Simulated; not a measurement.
# Te4Ag2In2, a composed functional: a self-consistent calculation at fixed positions

Program: an electronic-structure code (development build), plane waves with its own PAW datasets. The cell is a known structure type with other elements put in, then strained and with its atoms displaced. It was generated, and needn't be a real material.

## Input

Lengths are in Å, energies in eV and positions fractional. Keys for the starting density, mixing and convergence are left out.

```yaml
crystal:
  lattice:
    - [-0.059197, 6.469473, 0.09513]
    - [6.16994, -0.059197, -0.018808]
    - [3.07334, 3.114255, -6.020378]
  atoms:
    - { symbol: Te, position: [0.386829, 0.363677, 0.761357] }
    - { symbol: Te, position: [0.665496, 0.128517, 0.210927] }
    - { symbol: Te, position: [0.889017, 0.873449, 0.734926] }
    - { symbol: Te, position: [0.110446, 0.637018, 0.235383] }
    - { symbol: Ag, position: [0.016782, 0.983663, 0.996942] }
    - { symbol: Ag, position: [0.791649, 0.238627, 0.482348] }
    - { symbol: In, position: [0.519297, 0.489415, 0.011335] }
    - { symbol: In, position: [0.236282, 0.772608, 0.480446] }
kpoints:
  mp_grid: { grid: [3, 4, 3], shift: [0.5, 0.0, 0.0] }
magnetization:
  spin_polarized: false
scf:
  occupations: { method: fermi_dirac }
  lower_state_search: "off"
hamiltonian:
  pseudopotentials: { kind: paw }
  xc:
    exchange: { pbe: { weight: 1.0, kappa: 1.139, mu: 0.1012 } }
    correlation: pbe
basis:
  ecutwfc: 420
```

## Result

- Free energy: -53471.9187 eV per cell, -6683.9898 eV per atom (its zero depends on the PAW datasets)
- Energy extrapolated to zero smearing: -53471.9171 eV per cell
- Valence electrons: 128
- k-points at the start of the run: 19
- Spin: not polarised

Electrons near each atom are the smooth valence density's integral over a sphere (radii in Å: Te 1.40, Ag 1.40, In 1.40). The spheres may overlap, only waves up to 11 Å⁻¹ are summed, and the values aren't ionic charges.

| Atom | Electrons |
|---|---|
| Te 1 | 14.14 |
| Te 2 | 14.24 |
| Te 3 | 14.31 |
| Te 4 | 14.31 |
| Ag 5 | 18.33 |
| Ag 6 | 18.18 |
| In 7 | 11.60 |
| In 8 | 11.54 |

Long-wave Fourier components of the smooth valence density, as its integral over the cell times exp(-iG·r), in electrons:

| h k l | d, Å | Re | Im |
|---|---|---|---|
| 0 0 1 | 6.056 | 4.42 | -3.25 |
| 1 0 0 | 5.776 | 14.9 | 7.84 |
| 1 0 1 | 5.636 | 1.80 | -8.44 |
| 0 1 1 | 5.510 | 3.86 | 4.98 |
| 0 1 0 | 5.485 | 9.67 | -5.13 |
| 1 -1 0 | 4.506 | 0.90 | -4.36 |
| 1 1 1 | 4.423 | -0.08 | 1.27 |
| 1 -1 -1 | 3.659 | 37.0 | -51.7 |
| 1 1 0 | 3.600 | 49.0 | 39.1 |
| 1 -1 1 | 3.573 | 43.4 | 37.4 |
| 1 1 2 | 3.544 | 48.8 | -41.2 |
| 1 0 -1 | 3.471 | -3.50 | -2.59 |
| 0 1 2 | 3.387 | 8.73 | -7.47 |
| 1 0 2 | 3.380 | 10.9 | 4.31 |

This state isn't known to be the ground state.
